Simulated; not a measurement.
# In2As2S2, r2SCAN: a self-consistent calculation at fixed positions

Program: an electronic-structure code (development build), plane waves with its own PAW datasets. The cell is a known structure type with other elements put in, at an estimated volume. It was generated, and needn't be a real material.

## Input

Lengths are in Å, energies in eV and positions fractional. Keys for the starting density, mixing and convergence are left out.

```yaml
crystal:
  lattice:
    - [5.098885, 0.0, 0.0]
    - [0.0, 6.128288, 0.0]
    - [-0.013029, 0.0, 3.73143]
  atoms:
    - { symbol: In, position: [0.24824, 0.0, 0.2448] }
    - { symbol: In, position: [0.75176, 0.5, 0.7552] }
    - { symbol: As, position: [0.04766, 0.37149, 0.25547] }
    - { symbol: As, position: [0.95234, 0.87149, 0.74453] }
    - { symbol: S, position: [0.44104, 0.62236, 0.24239] }
    - { symbol: S, position: [0.55896, 0.12236, 0.75761] }
kpoints:
  mp_grid: { grid: [4, 3, 5], shift: [0.5, 0.0, 0.0] }
magnetization:
  spin_polarized: false
scf:
  occupations: { method: fermi_dirac }
  lower_state_search: "off"
hamiltonian:
  pseudopotentials: { kind: paw }
  xc: r2scan
basis:
  ecutwfc: 500
```

## Result

- Free energy: -22764.0477 eV per cell, -3794.0079 eV per atom (its zero depends on the PAW datasets)
- Energy extrapolated to zero smearing: -22764.0257 eV per cell
- Valence electrons: 68
- k-points at the start of the run: 20
- Spin: not polarised

Electrons near each atom are the smooth valence density's integral over a sphere (radii in Å: In 1.40, As 1.40, S 1.32). The spheres may overlap, only waves up to 11 Å⁻¹ are summed, and the values aren't ionic charges.

| Atom | Electrons |
|---|---|
| In 1 | 11.77 |
| In 2 | 11.77 |
| As 3 | 14.26 |
| As 4 | 14.26 |
| S 5 | 5.41 |
| S 6 | 5.41 |

Long-wave Fourier components of the smooth valence density, as its integral over the cell times exp(-iG·r), in electrons:

| h k l | d, Å | Re | Im |
|---|---|---|---|
| 1 0 0 | 5.099 | 16.4 | 0.00 |
| 1 1 0 | 3.920 | -3.18 | -11.7 |
| 1 -1 0 | 3.920 | 3.18 | -11.7 |
| 0 0 1 | 3.731 | 0.14 | 0.00 |
| 0 1 1 | 3.187 | -11.1 | 2.67 |
| 0 1 -1 | 3.187 | 11.1 | -2.67 |
| 0 2 0 | 3.064 | 14.6 | 15.0 |
| 1 0 -1 | 3.016 | 22.1 | 0.00 |
| 1 0 1 | 3.006 | -23.8 | 0.00 |
| 1 1 -1 | 2.706 | 15.9 | -9.78 |
| 1 -1 -1 | 2.706 | -15.9 | -9.78 |
| 1 1 1 | 2.699 | -15.4 | 8.73 |
| 1 -1 1 | 2.699 | 15.4 | 8.73 |
| 1 2 0 | 2.626 | -0.69 | 21.4 |

This state isn't known to be the ground state.
